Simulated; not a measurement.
# Y2Ge2K2S8, r2SCAN: a self-consistent calculation at fixed positions

Program: an electronic-structure code (development build), plane waves with its own PAW datasets. The cell is strained, with displaced atoms. It was generated, and needn't be a real material.

## Input

Lengths are in Å, energies in eV and positions fractional. Keys for the starting density, mixing and convergence are left out.

```yaml
crystal:
  lattice:
    - [6.39075, -0.007062, -0.014409]
    - [-0.007296, 6.597685, -0.002492]
    - [-2.674133, -0.000138, 8.132289]
  atoms:
    - { symbol: "Y", position: [0.234774, 0.466543, 0.558416] }
    - { symbol: "Y", position: [0.772479, 0.984541, 0.450516] }
    - { symbol: Ge, position: [0.774016, 0.518648, 0.681626] }
    - { symbol: Ge, position: [0.214718, 0.019097, 0.325181] }
    - { symbol: K, position: [0.270741, 0.504078, 0.061915] }
    - { symbol: K, position: [0.723646, 0.004426, 0.9302] }
    - { symbol: S, position: [0.580811, 0.52365, 0.825823] }
    - { symbol: S, position: [0.433828, 0.025742, 0.170025] }
    - { symbol: S, position: [0.02074, 0.751525, 0.723946] }
    - { symbol: S, position: [0.982688, 0.261674, 0.289226] }
    - { symbol: S, position: [0.005692, 0.245676, 0.711912] }
    - { symbol: S, position: [0.017702, 0.743181, 0.307251] }
    - { symbol: S, position: [0.570823, 0.596415, 0.434188] }
    - { symbol: S, position: [0.429286, 0.083082, 0.578261] }
kpoints:
  mp_grid: { grid: [3, 3, 3], shift: [0.5, 0.5, 0.5] }
magnetization:
  spin_polarized: false
scf:
  occupations: { method: cold, width: 0.195 }
  lower_state_search: "off"
hamiltonian:
  pseudopotentials: { kind: paw }
  xc: r2scan
basis:
  ecutwfc: 500
```

## Result

- Free energy: -26676.5415 eV per cell, -1905.4672 eV per atom (its zero depends on the PAW datasets)
- Energy extrapolated to zero smearing: -26676.5415 eV per cell
- Valence electrons: 116
- k-points at the start of the run: 14
- Spin: not polarised

Electrons near each atom are the smooth valence density's integral over a sphere (radii in Å: Y 1.40, Ge 1.40, K 1.40, S 1.32). The spheres may overlap, only waves up to 11 Å⁻¹ are summed, and the values aren't ionic charges.

| Atom | Electrons |
|---|---|
| Y 1 | 8.83 |
| Y 2 | 8.77 |
| Ge 3 | 13.80 |
| Ge 4 | 13.57 |
| K 5 | 7.82 |
| K 6 | 7.82 |
| S 7 | 5.63 |
| S 8 | 5.41 |
| S 9 | 5.49 |
| S 10 | 5.51 |
| S 11 | 5.42 |
| S 12 | 5.46 |
| S 13 | 5.48 |
| S 14 | 5.47 |

Long-wave Fourier components of the smooth valence density, as the integral over the cell of the density times exp(-iG·r), in electrons:

| h k l | d, Å | Re | Im |
|---|---|---|---|
| 0 0 1 | 8.126 | -24.7 | 1.87 |
| 0 1 0 | 6.598 | -0.04 | -0.72 |
| 1 0 0 | 6.066 | 6.30 | -0.37 |
| 1 0 -1 | 5.817 | 16.2 | 1.17 |
| 0 1 -1 | 5.124 | 0.21 | 25.1 |
| 0 1 1 | 5.120 | -1.59 | -24.5 |
| 1 -1 0 | 4.471 | 6.03 | -1.26 |
| 1 1 0 | 4.460 | -5.54 | -1.94 |
| 1 -1 -1 | 4.367 | -7.09 | 8.49 |
| 1 1 -1 | 4.359 | 4.78 | 10.8 |
| 1 0 1 | 4.261 | -27.2 | -0.39 |
| 0 0 2 | 4.063 | -7.65 | 1.23 |
| 1 0 -2 | 4.009 | -9.97 | -2.91 |
| 1 -1 1 | 3.583 | -3.76 | 7.98 |

This state isn't known to be the ground state.
